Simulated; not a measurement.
# Gd2Cs2Zn2Se6, a composed functional: a self-consistent calculation at fixed positions

Program: an electronic-structure code (development build), plane waves with its own PAW datasets. The cell is a known structure type with other elements put in, then strained and with its atoms displaced. It was generated, and needn't be a real material.

## Input

Lengths are in Å, energies in eV and positions fractional. Keys for the starting density, mixing and convergence are left out.

```yaml
crystal:
  lattice:
    - [4.313456, 0.050729, -0.017461]
    - [2.062866, -8.014617, 0.153442]
    - [0.045524, 0.228522, -11.279934]
  atoms:
    - { symbol: Gd, position: [0.020338, 0.00806, 0.004645] }
    - { symbol: Gd, position: [0.96979, 0.026189, 0.50488] }
    - { symbol: Cs, position: [0.760038, 0.48411, 0.746559] }
    - { symbol: Cs, position: [0.24095, 0.49399, 0.24617] }
    - { symbol: Zn, position: [0.442122, 0.109034, 0.74132] }
    - { symbol: Zn, position: [0.526896, 0.93263, 0.227993] }
    - { symbol: Se, position: [0.354962, 0.24418, 0.964244] }
    - { symbol: Se, position: [0.608408, 0.763655, 0.454455] }
    - { symbol: Se, position: [0.63516, 0.737583, 0.051007] }
    - { symbol: Se, position: [0.376335, 0.235347, 0.560859] }
    - { symbol: Se, position: [0.058996, 0.891096, 0.757574] }
    - { symbol: Se, position: [0.950571, 0.139666, 0.245856] }
kpoints:
  mp_grid: { grid: [4, 3, 2], shift: [0.5, 0.5, 0.0] }
magnetization:
  spin_polarized: false
scf:
  occupations: { method: methfessel_paxton, width: 0.0966 }
hamiltonian:
  pseudopotentials: { kind: paw }
  xc: { exchange: r2scan, correlation: pbesol }
basis:
  ecutwfc: 500
```

## Result

- Free energy: -69674.3861 eV per cell, -5806.1988 eV per atom (its zero depends on the PAW datasets)
- Energy extrapolated to zero smearing: -69674.3868 eV per cell
- Valence electrons: 174
- k-points at the start of the run: 12
- Spin: not polarised

Electrons near each atom are the smooth valence density's integral over a sphere (radii in Å: Gd 1.40, Cs 1.40, Zn 1.40, Se 1.40). The spheres may overlap, only waves up to 11 Å⁻¹ are summed, and the values aren't ionic charges.

| Atom | Electrons |
|---|---|
| Gd 1 | 15.69 |
| Gd 2 | 15.69 |
| Cs 3 | 6.69 |
| Cs 4 | 6.71 |
| Zn 5 | 11.12 |
| Zn 6 | 10.98 |
| Se 7 | 15.07 |
| Se 8 | 14.94 |
| Se 9 | 15.01 |
| Se 10 | 15.23 |
| Se 11 | 15.02 |
| Se 12 | 15.07 |

Long-wave Fourier components of the smooth valence density, as its integral over the cell times exp(-iG·r), in electrons:

| h k l | d, Å | Re | Im |
|---|---|---|---|
| 0 0 1 | 11.273 | 2.73 | 0.07 |
| 0 1 0 | 8.033 | 59.8 | -8.98 |
| 0 1 -1 | 6.670 | -9.93 | 0.61 |
| 0 1 1 | 6.421 | 7.53 | 3.23 |
| 0 0 2 | 5.636 | 14.7 | -10.3 |
| 0 1 -2 | 4.704 | 7.88 | 5.61 |
| 0 1 2 | 4.529 | -0.19 | -1.02 |
| 1 0 0 | 4.189 | -3.72 | -3.26 |
| 1 1 0 | 4.141 | -8.29 | -7.03 |
| 0 2 0 | 4.017 | -8.22 | -9.47 |
| 1 0 1 | 3.950 | 17.5 | -3.60 |
| 1 0 -1 | 3.905 | -12.5 | -4.54 |
| 1 1 -1 | 3.891 | 16.1 | -4.52 |
| 1 1 1 | 3.883 | -18.3 | -1.67 |

This state isn't known to be the ground state.
